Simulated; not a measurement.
# Cu4F8, PBE: a self-consistent calculation at fixed positions

Program: an electronic-structure code (development build), plane waves with its own PAW datasets. The cell matches entry 1533167 of the Crystallography Open Database, at 0.994 times its volume per atom.

## Input

Lengths are in Å, energies in eV and positions fractional. Keys for the starting density, mixing and convergence are left out.

```yaml
crystal:
  lattice:
    - [3.30279759, 0.0, 0.0]
    - [0.0, 9.12087168, 0.0]
    - [-2.76525705, 0.0, 4.58221494]
  symmetry: { detect: false, time_reversal: true }
  atoms:
    - { symbol: Cu, position: [0.0, 0.0, 0.0], spin: 1.0 }
    - { symbol: Cu, position: [0.0, 0.5, 0.0], spin: 1.0 }
    - { symbol: Cu, position: [0.0, 0.25, 0.5], spin: 1.0 }
    - { symbol: Cu, position: [0.0, 0.75, 0.5], spin: 1.0 }
    - { symbol: F, position: [0.2558, 0.1484, 0.2951] }
    - { symbol: F, position: [0.2558, 0.6484, 0.2951] }
    - { symbol: F, position: [0.7442, 0.3984, 0.2049] }
    - { symbol: F, position: [0.7442, 0.8984, 0.2049] }
    - { symbol: F, position: [0.7442, 0.3516, 0.7049] }
    - { symbol: F, position: [0.7442, 0.8516, 0.7049] }
    - { symbol: F, position: [0.2558, 0.1016, 0.7951] }
    - { symbol: F, position: [0.2558, 0.6016, 0.7951] }
kpoints:
  mp_grid: { grid: [6, 2, 4], shift: [0.5, 0.5, 0.5] }
magnetization:
  spin_polarized: true
scf:
  occupations: { method: fermi_dirac }
  lower_state_search: standard
hamiltonian:
  pseudopotentials: { kind: paw }
  xc: pbe
basis:
  ecutwfc: 420
```

## Result

- Free energy: -32963.4389 eV per cell, -2746.9532 eV per atom (its zero depends on the PAW datasets)
- Energy extrapolated to zero smearing: -32963.4003 eV per cell
- Valence electrons: 132
- k-points at the start of the run: 24
- Spin: collinear
- Total spin moment of the cell: about 0.0 μB

Electrons near each atom are the smooth valence density's integral over a sphere (radii in Å: Cu 1.40, F 0.96). The spheres may overlap, only waves up to 11 Å⁻¹ are summed, and the values aren't ionic charges. The spin moments are the program's own, from other spheres that don't overlap.

| Atom | Electrons | Spin moment, μB |
|---|---|---|
| Cu 1 | 18.88 | 0.61 |
| Cu 2 | 18.88 | 0.61 |
| Cu 3 | 18.88 | -0.61 |
| Cu 4 | 18.88 | -0.61 |
| F 5 | 6.71 | 0.00 |
| F 6 | 6.71 | 0.00 |
| F 7 | 6.71 | 0.00 |
| F 8 | 6.71 | 0.00 |
| F 9 | 6.71 | 0.00 |
| F 10 | 6.71 | 0.00 |
| F 11 | 6.71 | 0.00 |
| F 12 | 6.71 | 0.00 |

Long-wave Fourier components of the smooth valence density, as its integral over the cell times exp(-iG·r), in electrons:

| h k l | d, Å | Re | Im |
|---|---|---|---|
| 0 2 1 | 3.232 | 62.8 | 0.00 |
| 0 2 -1 | 3.232 | 62.8 | 0.00 |
| 1 0 0 | 2.828 | 54.5 | 0.00 |
| 1 2 -1 | 2.663 | 43.1 | 0.00 |
| 1 -2 -1 | 2.663 | 43.1 | 0.00 |
| 1 0 -2 | 2.531 | 33.3 | 0.00 |
| 1 2 0 | 2.403 | -36.0 | 0.00 |
| 1 -2 0 | 2.403 | 36.0 | 0.00 |
| 0 0 2 | 2.291 | 19.6 | 0.00 |
| 0 4 0 | 2.280 | 20.0 | 0.00 |
| 1 2 -2 | 2.213 | 29.1 | 0.00 |
| 1 -2 -2 | 2.213 | -29.1 | 0.00 |
| 0 2 2 | 2.047 | 16.9 | 0.00 |
| 0 2 -2 | 2.047 | -16.9 | 0.00 |

This state isn't known to be the ground state.
